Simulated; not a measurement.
# Ge4Zr4, HSE06: a self-consistent calculation at fixed positions

Program: an electronic-structure code (development build), plane waves with its own PAW datasets. The cell is a known structure type with other elements put in, then strained and with its atoms displaced. It was generated, and needn't be a real material.

## Input

Lengths are in Å, energies in eV and positions fractional. Keys for the starting density, mixing and convergence are left out.

```yaml
crystal:
  lattice:
    - [6.953571, -0.004274, 0.042277]
    - [-0.002318, 3.739815, 0.003381]
    - [0.032102, 0.004735, 5.259316]
  atoms:
    - { symbol: Ge, position: [0.983805, 0.281357, 0.608986] }
    - { symbol: Ge, position: [0.495167, 0.730775, 0.111991] }
    - { symbol: Ge, position: [0.492669, 0.231606, 0.886217] }
    - { symbol: Ge, position: [0.990416, 0.750793, 0.372367] }
    - { symbol: Zr, position: [0.180274, 0.254392, 0.135968] }
    - { symbol: Zr, position: [0.338491, 0.753178, 0.637243] }
    - { symbol: Zr, position: [0.669029, 0.258678, 0.363172] }
    - { symbol: Zr, position: [0.829697, 0.736775, 0.902791] }
kpoints:
  mp_grid: { grid: [2, 3, 2], shift: [0, 0, 0] }
magnetization:
  spin_polarized: false
scf:
  occupations: { method: fermi_dirac, width: 0.0273 }
hamiltonian:
  pseudopotentials: { kind: paw }
  xc: hse06
basis:
  ecutwfc: 420
```

## Result

The hybrid ran on the mesh above. Its free energy and density were then corrected to a 3×5×4 mesh, by adding the change that a PBE run showed between the two meshes.

- Free energy: -33929.7476 eV per cell, -4241.2185 eV per atom (its zero depends on the PAW datasets)
- Valence electrons: 104
- k-points at the start of the run: 8
- Spin: not polarised

Electrons near each atom are the smooth valence density's integral over a sphere (radii in Å: Ge 1.40, Zr 1.40). The spheres may overlap, only waves up to 11 Å⁻¹ are summed, and the values aren't ionic charges.

| Atom | Electrons |
|---|---|
| Ge 1 | 13.73 |
| Ge 2 | 13.90 |
| Ge 3 | 13.90 |
| Ge 4 | 13.76 |
| Zr 5 | 10.24 |
| Zr 6 | 10.21 |
| Zr 7 | 10.25 |
| Zr 8 | 10.25 |

Long-wave Fourier components of the smooth valence density, as its integral over the cell times exp(-iG·r), in electrons:

| h k l | d, Å | Re | Im |
|---|---|---|---|
| 1 0 0 | 6.953 | -1.23 | 1.06 |
| 0 0 1 | 5.259 | 2.21 | -2.63 |
| 1 0 1 | 4.219 | -22.0 | -2.88 |
| 1 0 -1 | 4.170 | -23.7 | 0.56 |
| 0 1 0 | 3.740 | -3.24 | 0.17 |
| 2 0 0 | 3.477 | 26.7 | 5.83 |
| 1 -1 0 | 3.295 | -1.99 | -1.29 |
| 1 1 0 | 3.292 | -2.28 | -0.67 |
| 0 1 1 | 3.050 | 9.70 | 2.15 |
| 0 1 -1 | 3.045 | -7.64 | 1.26 |
| 2 0 1 | 2.917 | -15.0 | 0.26 |
| 2 0 -1 | 2.884 | 13.3 | -0.82 |
| 1 1 1 | 2.800 | -10.7 | -0.07 |
| 1 -1 1 | 2.798 | 13.7 | -5.44 |

This state isn't known to be the ground state.
